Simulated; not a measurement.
# Zn2Pd2, PBE: a self-consistent calculation at fixed positions

Program: an electronic-structure code (development build), plane waves with its own PAW datasets. The cell is a known structure type with other elements put in, at an estimated volume. It was generated, and needn't be a real material.

## Input

Lengths are in Å, energies in eV and positions fractional. Keys for the starting density, mixing and convergence are left out.

```yaml
crystal:
  lattice:
    - [4.097917, 0.0, 0.0]
    - [0.0, 4.097917, 0.0]
    - [0.0, 0.0, 3.381439]
  atoms:
    - { symbol: Zn, position: [0.0, 0.5, 0.5] }
    - { symbol: Zn, position: [0.5, 0.0, 0.5] }
    - { symbol: Pd, position: [0.5, 0.5, 0.0] }
    - { symbol: Pd, position: [0.0, 0.0, 0.0] }
kpoints:
  mp_grid: { grid: [5, 5, 5], shift: [0.5, 0.5, 0.0] }
magnetization:
  spin_polarized: false
scf:
  occupations: { method: gaussian, width: 0.0158 }
  lower_state_search: "off"
hamiltonian:
  pseudopotentials: { kind: paw }
  xc: pbe
basis:
  ecutwfc: 420
```

## Result

- Free energy: -20586.0348 eV per cell, -5146.5087 eV per atom (its zero depends on the PAW datasets)
- Energy extrapolated to zero smearing: -20586.0348 eV per cell
- Valence electrons: 60
- k-points at the start of the run: 18
- Spin: not polarised

Electrons near each atom are the smooth valence density's integral over a sphere (radii in Å: Zn 1.40, Pd 1.40). The spheres may overlap, only waves up to 11 Å⁻¹ are summed, and the values aren't ionic charges.

| Atom | Electrons |
|---|---|
| Zn 1 | 11.43 |
| Zn 2 | 11.43 |
| Pd 3 | 17.47 |
| Pd 4 | 17.47 |

Long-wave Fourier components of the smooth valence density, as its integral over the cell times exp(-iG·r), in electrons:

| h k l | d, Å | Re | Im |
|---|---|---|---|
| 0 0 1 | 3.381 | 7.49 | 0.00 |
| 1 1 0 | 2.898 | 6.12 | 0.00 |
| 1 -1 0 | 2.898 | 6.12 | 0.00 |
| 1 1 1 | 2.200 | 30.6 | 0.00 |
| 1 1 -1 | 2.200 | 30.6 | 0.00 |
| 1 -1 1 | 2.200 | 30.6 | 0.00 |
| 1 -1 -1 | 2.200 | 30.6 | 0.00 |
| 0 2 0 | 2.049 | 28.3 | 0.00 |
| 2 0 0 | 2.049 | 28.3 | 0.00 |
| 0 2 1 | 1.752 | 0.49 | 0.00 |
| 0 2 -1 | 1.752 | 0.49 | 0.00 |
| 2 0 1 | 1.752 | 0.49 | 0.00 |
| 2 0 -1 | 1.752 | 0.49 | 0.00 |
| 0 0 2 | 1.691 | 22.0 | 0.00 |

This state isn't known to be the ground state.
